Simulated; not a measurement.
# Se6Al4, r2SCAN: a self-consistent calculation at fixed positions

Program: an electronic-structure code (development build), plane waves with its own PAW datasets. The cell is strained, with displaced atoms. It was generated, and needn't be a real material.

## Input

Lengths are in Å, energies in eV and positions fractional. Keys for the starting density, mixing and convergence are left out.

```yaml
crystal:
  lattice:
    - [-0.008152, 6.788746, 0.086193]
    - [5.915872, -3.401446, -0.057395]
    - [3.84285, -0.084855, -6.350218]
  atoms:
    - { symbol: Se, position: [0.729377, 0.316368, 0.006188] }
    - { symbol: Se, position: [0.561295, 0.318303, 0.511962] }
    - { symbol: Se, position: [0.092755, 0.985947, 0.01416] }
    - { symbol: Se, position: [0.915042, 0.985358, 0.504022] }
    - { symbol: Se, position: [0.426338, 0.672677, 0.99808] }
    - { symbol: Se, position: [0.276366, 0.680587, 0.494322] }
    - { symbol: Al, position: [0.473349, 0.113559, 0.862192] }
    - { symbol: Al, position: [0.61885, 0.064531, 0.394902] }
    - { symbol: Al, position: [0.121361, 0.399341, 0.874837] }
    - { symbol: Al, position: [0.29467, 0.420048, 0.390808] }
kpoints:
  mp_grid: { grid: [3, 4, 3], shift: [0.0, 0.0, 0.5] }
magnetization:
  spin_polarized: false
scf:
  occupations: { method: fermi_dirac }
  lower_state_search: "off"
hamiltonian:
  pseudopotentials: { kind: paw }
  xc: r2scan
basis:
  ecutwfc: 500
```

## Result

- Free energy: -35039.1336 eV per cell, -3503.9134 eV per atom (its zero depends on the PAW datasets)
- Energy extrapolated to zero smearing: -35039.1336 eV per cell
- Valence electrons: 108
- k-points at the start of the run: 19
- Spin: not polarised

Electrons near each atom are the smooth valence density's integral over a sphere (radii in Å: Se 1.40, Al 1.40). The spheres may overlap, only waves up to 11 Å⁻¹ are summed, and the values aren't ionic charges.

| Atom | Electrons |
|---|---|
| Se 1 | 15.24 |
| Se 2 | 15.36 |
| Se 3 | 15.09 |
| Se 4 | 15.05 |
| Se 5 | 15.12 |
| Se 6 | 15.35 |
| Al 7 | 2.48 |
| Al 8 | 2.30 |
| Al 9 | 2.04 |
| Al 10 | 2.28 |

Long-wave Fourier components of the smooth valence density, as the integral over the cell of the density times exp(-iG·r), in electrons:

| h k l | d, Å | Re | Im |
|---|---|---|---|
| 0 0 1 | 6.339 | -0.29 | -0.31 |
| 1 0 0 | 5.663 | -7.93 | -3.50 |
| 0 1 1 | 5.624 | 0.71 | -1.69 |
| 1 -1 0 | 5.605 | -0.41 | 0.06 |
| 0 1 0 | 5.050 | 4.20 | -1.13 |
| 1 -1 -1 | 5.044 | -3.73 | -2.54 |
| 1 0 1 | 4.938 | 0.88 | -0.54 |
| 1 0 -1 | 3.749 | 1.62 | 2.05 |
| 0 1 2 | 3.681 | 1.58 | -0.34 |
| 1 -1 1 | 3.673 | -1.90 | -2.37 |
| 1 -2 -1 | 3.412 | -2.00 | -37.2 |
| 1 1 1 | 3.404 | 0.43 | -36.1 |
| 2 -1 0 | 3.393 | 36.2 | -1.73 |
| 1 -1 -2 | 3.219 | 5.14 | 1.32 |

This state isn't known to be the ground state.
